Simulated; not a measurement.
# Ga6Pt10, r2SCAN: a self-consistent calculation at fixed positions

Program: an electronic-structure code (development build), plane waves with its own PAW datasets. The cell is a slab in vacuum. It was generated, and needn't be a real material.

## Input

Lengths are in Å, energies in eV and positions fractional. Keys for the starting density, mixing and convergence are left out.

```yaml
crystal:
  lattice:
    - [3.920518, 0.0, 0.0]
    - [0.018742, -5.470397, 0.0]
    - [0.0, 0.0, 23.836825]
  atoms:
    - { symbol: Ga, position: [0.507182, 0.276614, 0.085481] }
    - { symbol: Ga, position: [0.487653, 0.35985, 0.315892] }
    - { symbol: Ga, position: [0.48247, 0.821776, 0.200792] }
    - { symbol: Ga, position: [0.46381, 0.901697, 0.431851] }
    - { symbol: Pt, position: [0.978258, 0.053187, 0.140351] }
    - { symbol: Pt, position: [0.003914, 0.142252, 0.372247] }
    - { symbol: Pt, position: [0.015689, 0.510364, 0.029364] }
    - { symbol: Pt, position: [0.990729, 0.59956, 0.257651] }
    - { symbol: Pt, position: [0.991782, 0.5478, 0.139108] }
    - { symbol: Pt, position: [0.988275, 0.623551, 0.376824] }
    - { symbol: Ga, position: [0.00139, 0.023279, 0.027091] }
    - { symbol: Ga, position: [0.981308, 0.091889, 0.263036] }
    - { symbol: Pt, position: [0.47431, 0.804693, 0.079969] }
    - { symbol: Pt, position: [0.449135, 0.883995, 0.309305] }
    - { symbol: Pt, position: [0.481134, 0.285875, 0.205238] }
    - { symbol: Pt, position: [0.486902, 0.396773, 0.436713] }
kpoints:
  mp_grid: { grid: [5, 4, 1], shift: [0.0, 0.5, 0.0] }
magnetization:
  spin_polarized: false
scf:
  occupations: { method: fermi_dirac }
  lower_state_search: "off"
hamiltonian:
  pseudopotentials: { kind: paw }
  xc: r2scan
basis:
  ecutwfc: 500
```

## Result

- Free energy: -148113.3139 eV per cell, -9257.0821 eV per atom (its zero depends on the PAW datasets)
- Energy extrapolated to zero smearing: -148113.2017 eV per cell
- Valence electrons: 258
- k-points at the start of the run: 10
- Spin: not polarised

Electrons near each atom are the smooth valence density's integral over a sphere (radii in Å: Ga 1.40, Pt 1.40). The spheres may overlap, only waves up to 11 Å⁻¹ are summed, and the values aren't ionic charges.

| Atom | Electrons |
|---|---|
| Ga 1 | 12.18 |
| Ga 2 | 12.20 |
| Ga 3 | 12.18 |
| Ga 4 | 11.84 |
| Pt 5 | 17.19 |
| Pt 6 | 17.14 |
| Pt 7 | 16.95 |
| Pt 8 | 17.14 |
| Pt 9 | 17.08 |
| Pt 10 | 17.00 |
| Ga 11 | 11.99 |
| Ga 12 | 12.40 |
| Pt 13 | 17.12 |
| Pt 14 | 17.23 |
| Pt 15 | 17.14 |
| Pt 16 | 16.85 |

Long-wave Fourier components of the smooth valence density, as its integral over the cell times exp(-iG·r), in electrons:

| h k l | d, Å | Re | Im |
|---|---|---|---|
| 0 0 1 | 23.837 | 21.7 | -174 |
| 0 0 2 | 11.918 | -18.7 | -5.50 |
| 0 0 3 | 7.946 | 20.0 | -52.3 |
| 0 0 4 | 5.959 | -17.7 | -12.4 |
| 0 1 0 | 5.470 | -2.43 | -2.37 |
| 0 1 1 | 5.332 | 0.33 | 2.54 |
| 0 1 -1 | 5.332 | 3.50 | 5.54 |
| 0 1 2 | 4.972 | -4.43 | -1.73 |
| 0 1 -2 | 4.972 | -8.58 | 2.33 |
| 0 0 5 | 4.767 | 11.2 | -24.8 |
| 0 1 3 | 4.506 | 0.84 | 7.88 |
| 0 1 -3 | 4.506 | 1.62 | 0.46 |
| 0 1 4 | 4.030 | 4.19 | -4.28 |
| 0 1 -4 | 4.030 | -11.0 | 7.32 |

This state isn't known to be the ground state.
